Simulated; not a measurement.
# YbF2Pr2, r2SCAN: a self-consistent calculation at fixed positions

Program: an electronic-structure code (development build), plane waves with its own PAW datasets. The cell is a known structure type with other elements put in, at an estimated volume. It was generated, and needn't be a real material.

## Input

Lengths are in Å, energies in eV and positions fractional. Keys for the starting density, mixing and convergence are left out.

```yaml
crystal:
  lattice:
    - [2.26795723, 3.92821572, 0.0]
    - [-2.26795723, 3.92821572, 0.0]
    - [0.0, 0.0, 7.672738]
  atoms:
    - { symbol: Yb, position: [0.0, 0.0, 0.0] }
    - { symbol: F, position: [0.33333, 0.33334, 0.2585] }
    - { symbol: F, position: [0.66667, 0.66666, 0.7415] }
    - { symbol: Pr, position: [0.33333, 0.33334, 0.6323] }
    - { symbol: Pr, position: [0.66667, 0.66666, 0.3677] }
kpoints:
  mp_grid: { grid: [5, 5, 3], shift: [0.0, 0.0, 0.5] }
magnetization:
  spin_polarized: false
scf:
  occupations: { method: fermi_dirac }
  lower_state_search: standard
hamiltonian:
  pseudopotentials: { kind: paw }
  xc: r2scan
basis:
  ecutwfc: 500
```

## Result

- Free energy: -29321.6556 eV per cell, -5864.3311 eV per atom (its zero depends on the PAW datasets)
- Energy extrapolated to zero smearing: -29321.2742 eV per cell
- Valence electrons: 64
- k-points at the start of the run: 38 (the crystal's symmetry wasn't imposed)
- Spin: not polarised

Electrons near each atom are the smooth valence density's integral over a sphere (radii in Å: Yb 1.40, F 0.96, Pr 1.40). The spheres may overlap, only waves up to 11 Å⁻¹ are summed, and the values aren't ionic charges.

| Atom | Electrons |
|---|---|
| Yb 1 | 21.93 |
| F 2 | 6.67 |
| F 3 | 6.67 |
| Pr 4 | 10.44 |
| Pr 5 | 10.44 |

Long-wave Fourier components of the smooth valence density, as its integral over the cell times exp(-iG·r), in electrons:

| h k l | d, Å | Re | Im |
|---|---|---|---|
| 0 0 1 | 7.673 | 6.45 | 0.00 |
| 0 1 0 | 3.928 | 5.16 | 0.00 |
| 1 0 0 | 3.928 | 5.12 | 0.00 |
| 1 1 0 | 3.928 | 5.12 | 0.00 |
| 0 0 2 | 3.836 | 5.45 | 0.00 |
| 0 1 1 | 3.497 | 21.0 | 0.00 |
| 0 1 -1 | 3.497 | 24.0 | 0.00 |
| 1 0 1 | 3.497 | 21.1 | 0.00 |
| 1 0 -1 | 3.497 | 24.0 | 0.00 |
| 1 1 1 | 3.497 | 24.0 | 0.00 |
| 1 1 -1 | 3.497 | 21.1 | 0.00 |
| 0 1 2 | 2.745 | 13.7 | 0.00 |
| 0 1 -2 | 2.745 | 28.8 | 0.00 |
| 1 0 2 | 2.745 | 13.7 | 0.00 |

This state isn't known to be the ground state.
